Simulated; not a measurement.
# F6Rb2Co, a composed functional +U: a self-consistent calculation at fixed positions

Program: an electronic-structure code (development build), plane waves with its own PAW datasets. The cell is a known structure type with other elements put in, at an estimated volume. It was generated, and needn't be a real material.

## Input

Lengths are in Å, energies in eV and positions fractional. Keys for the starting density, mixing and convergence are left out.

```yaml
crystal:
  lattice:
    - [3.328891, 5.765805, 0.0]
    - [-3.328891, 5.765805, 0.0]
    - [0.0, 0.0, 3.722527]
  atoms:
    - { symbol: F, position: [0.22, 0.78, 0.5] }
    - { symbol: F, position: [0.78, 0.0, 0.5] }
    - { symbol: F, position: [0.0, 0.22, 0.5] }
    - { symbol: Rb, position: [0.3333, 0.3334, 0.5] }
    - { symbol: Rb, position: [0.6667, 0.6666, 0.5] }
    - { symbol: F, position: [0.64, 0.36, 0.0] }
    - { symbol: F, position: [0.36, 0.0, 0.0] }
    - { symbol: F, position: [0.0, 0.64, 0.0] }
    - { symbol: Co, position: [0.0, 0.0, 0.0] }
kpoints:
  mp_grid: { grid: [3, 3, 5], shift: [0.0, 0.0, 0.0] }
magnetization:
  spin_polarized: false
scf:
  occupations: { method: fermi_dirac }
  lower_state_search: "off"
hamiltonian:
  pseudopotentials: { kind: paw }
  xc: { exchange: r2scan, correlation: pbe }
  hubbard:
    projectors: all-electron-ortho-atomic
    sites: [{ species: Co, l: d, u_eff: 3.9 }]
basis:
  ecutwfc: 500
```

## Result

- Free energy: -16538.5454 eV per cell, -1837.6162 eV per atom (its zero depends on the PAW datasets)
- Energy extrapolated to zero smearing: -16538.3702 eV per cell
- Valence electrons: 77
- k-points at the start of the run: 12
- Spin: not polarised

Electrons near each atom are the smooth valence density's integral over a sphere (radii in Å: F 0.96, Rb 1.40, Co 1.39). The spheres may overlap, only waves up to 11 Å⁻¹ are summed, and the values aren't ionic charges.

| Atom | Electrons |
|---|---|
| F 1 | 6.60 |
| F 2 | 6.59 |
| F 3 | 6.60 |
| Rb 4 | 7.52 |
| Rb 5 | 7.52 |
| F 6 | 6.61 |
| F 7 | 6.61 |
| F 8 | 6.61 |
| Co 9 | 15.34 |

Eigenvalues of the Hubbard occupation matrices (for one spin):

- Co 9 3d: 0.26 0.26 0.99 0.99 1.00

Long-wave Fourier components of the smooth valence density, as its integral over the cell times exp(-iG·r), in electrons:

| h k l | d, Å | Re | Im |
|---|---|---|---|
| 0 1 0 | 5.766 | 15.3 | 0.00 |
| 1 0 0 | 5.766 | 15.3 | 0.00 |
| 1 1 0 | 5.766 | 15.3 | 0.00 |
| 0 0 1 | 3.723 | 2.86 | 0.00 |
| 1 2 0 | 3.329 | 10.6 | -5.49 |
| 1 -1 0 | 3.329 | 10.6 | -5.49 |
| 2 1 0 | 3.329 | 10.6 | 5.49 |
| 0 1 1 | 3.127 | 7.69 | 0.00 |
| 0 1 -1 | 3.127 | 7.69 | 0.00 |
| 1 0 1 | 3.127 | 7.68 | 0.00 |
| 1 0 -1 | 3.127 | 7.68 | 0.00 |
| 1 1 1 | 3.127 | 7.68 | 0.00 |
| 1 1 -1 | 3.127 | 7.68 | 0.00 |
| 0 2 0 | 2.883 | 6.69 | 0.00 |

A later search on this cell and these settings reached a state 113 meV per atom lower, so the state above isn't the ground state.
